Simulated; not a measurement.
# Sb2Se4Sn, r2SCAN: a self-consistent calculation at fixed positions

Program: an electronic-structure code (development build), plane waves with its own PAW datasets. The cell is a known structure type with other elements put in, then strained and with its atoms displaced. It was generated, and needn't be a real material.

## Input

Lengths are in Å, energies in eV and positions fractional. Keys for the starting density, mixing and convergence are left out.

```yaml
crystal:
  lattice:
    - [4.163475, 0.074555, -0.039766]
    - [-2.017171, 3.423532, 0.029957]
    - [-2.188462, 1.153841, 13.046053]
  atoms:
    - { symbol: Sb, position: [0.430769, 0.551242, 0.309384] }
    - { symbol: Sb, position: [0.570902, 0.463415, 0.707102] }
    - { symbol: Se, position: [0.143781, 0.865932, 0.437175] }
    - { symbol: Se, position: [0.844952, 0.125717, 0.552713] }
    - { symbol: Sn, position: [9.1e-05, 0.98513, 6.1e-05] }
    - { symbol: Se, position: [0.293036, 0.719516, 0.843545] }
    - { symbol: Se, position: [0.687896, 0.240925, 0.156558] }
kpoints:
  mp_grid: { grid: [5, 5, 2], shift: [0.5, 0.0, 0.0] }
magnetization:
  spin_polarized: false
scf:
  occupations: { method: gaussian, width: 0.146 }
  lower_state_search: "off"
hamiltonian:
  pseudopotentials: { kind: paw }
  xc: r2scan
basis:
  ecutwfc: 500
```

## Result

- Free energy: -40949.8146 eV per cell, -5849.9735 eV per atom (its zero depends on the PAW datasets)
- Energy extrapolated to zero smearing: -40949.8091 eV per cell
- Valence electrons: 108
- k-points at the start of the run: 26
- Spin: not polarised

Electrons near each atom are the smooth valence density's integral over a sphere (radii in Å: Sb 1.40, Se 1.40, Sn 1.40). The spheres may overlap, only waves up to 11 Å⁻¹ are summed, and the values aren't ionic charges.

| Atom | Electrons |
|---|---|
| Sb 1 | 12.85 |
| Sb 2 | 12.81 |
| Se 3 | 14.93 |
| Se 4 | 14.88 |
| Sn 5 | 11.97 |
| Se 6 | 14.94 |
| Se 7 | 14.89 |

Long-wave Fourier components of the smooth valence density, as its integral over the cell times exp(-iG·r), in electrons:

| h k l | d, Å | Re | Im |
|---|---|---|---|
| 0 0 1 | 13.021 | -7.51 | -0.48 |
| 0 0 2 | 6.510 | 1.82 | 3.44 |
| 0 0 3 | 4.340 | -9.30 | -3.89 |
| 1 0 0 | 3.605 | -2.49 | 0.13 |
| 1 0 -1 | 3.573 | -6.60 | -0.81 |
| 1 -1 -1 | 3.501 | 0.02 | -2.38 |
| 0 1 0 | 3.444 | 4.76 | 1.92 |
| 1 -1 0 | 3.442 | -2.39 | 1.13 |
| 0 1 1 | 3.410 | -9.34 | -3.24 |
| 1 0 1 | 3.383 | 1.24 | -0.32 |
| 1 -1 -2 | 3.323 | 3.04 | -1.45 |
| 1 0 -2 | 3.305 | -1.92 | -0.08 |
| 0 0 4 | 3.255 | 0.18 | -0.79 |
| 0 1 -1 | 3.254 | 6.88 | 3.15 |

This state isn't known to be the ground state.
